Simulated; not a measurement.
# F6VK2, PBE: a self-consistent calculation at fixed positions

Program: an electronic-structure code (development build), plane waves with its own PAW datasets. The cell is a known structure type with other elements put in, at an estimated volume. It was generated, and needn't be a real material.

## Input

Lengths are in Å, energies in eV and positions fractional. Keys for the starting density, mixing and convergence are left out.

```yaml
crystal:
  lattice:
    - [0.0, 4.19684083, 4.19684083]
    - [4.19684083, 0.0, 4.19684083]
    - [4.19684083, 4.19684083, 0.0]
  atoms:
    - { symbol: F, position: [0.798, 0.202, 0.202] }
    - { symbol: F, position: [0.202, 0.798, 0.202] }
    - { symbol: F, position: [0.202, 0.798, 0.798] }
    - { symbol: F, position: [0.798, 0.202, 0.798] }
    - { symbol: F, position: [0.202, 0.202, 0.798] }
    - { symbol: F, position: [0.798, 0.798, 0.202] }
    - { symbol: V, position: [0.0, 0.0, 0.0] }
    - { symbol: K, position: [0.25, 0.25, 0.25] }
    - { symbol: K, position: [0.75, 0.75, 0.75] }
kpoints:
  mp_grid: { grid: [4, 4, 4], shift: [0.0, 0.0, 0.0] }
magnetization:
  spin_polarized: true
  magnetic_field: -8.65
scf:
  occupations: { method: fermi_dirac }
hamiltonian:
  pseudopotentials: { kind: paw }
  xc: pbe
basis:
  ecutwfc: 420
```

## Result

- Free energy: -10845.5012 eV per cell, -1205.0557 eV per atom (its zero depends on the PAW datasets)
- Energy extrapolated to zero smearing: -10845.4093 eV per cell
- Valence electrons: 73
- k-points at the start of the run: 8
- Spin: collinear
- Total spin moment of the cell: about -1.0 μB

Electrons near each atom are the smooth valence density's integral over a sphere (radii in Å: F 0.96, V 1.40, K 1.40). The spheres may overlap, only waves up to 11 Å⁻¹ are summed, and the values aren't ionic charges. The spin moments are the program's own, from other spheres that don't overlap.

| Atom | Electrons | Spin moment, μB |
|---|---|---|
| F 1 | 6.82 | -0.01 |
| F 2 | 6.82 | -0.01 |
| F 3 | 6.82 | -0.01 |
| F 4 | 6.82 | -0.01 |
| F 5 | 6.82 | -0.01 |
| F 6 | 6.82 | -0.01 |
| V 7 | 16.95 | -0.68 |
| K 8 | 7.79 | 0.00 |
| K 9 | 7.79 | 0.00 |

Long-wave Fourier components of the smooth valence density, as the integral over the cell of the density times exp(-iG·r), in electrons:

| h k l | d, Å | Re | Im |
|---|---|---|---|
| 0 0 1 | 4.846 | 21.9 | 0.00 |
| 0 1 0 | 4.846 | 21.9 | 0.00 |
| 1 0 0 | 4.846 | 21.9 | 0.00 |
| 1 1 1 | 4.846 | 21.9 | 0.00 |
| 0 1 1 | 4.197 | 11.8 | 0.00 |
| 1 0 1 | 4.197 | 11.8 | 0.00 |
| 1 1 0 | 4.197 | 11.8 | 0.00 |
| 0 1 -1 | 2.968 | 11.0 | 0.00 |
| 1 0 -1 | 2.968 | 11.0 | 0.00 |
| 1 1 2 | 2.968 | 11.0 | 0.00 |
| 1 2 1 | 2.968 | 11.0 | 0.00 |
| 1 -1 0 | 2.968 | 11.0 | 0.00 |
| 2 1 1 | 2.968 | 11.0 | 0.00 |
| 1 2 2 | 2.531 | 5.28 | 0.00 |

This state isn't known to be the ground state.
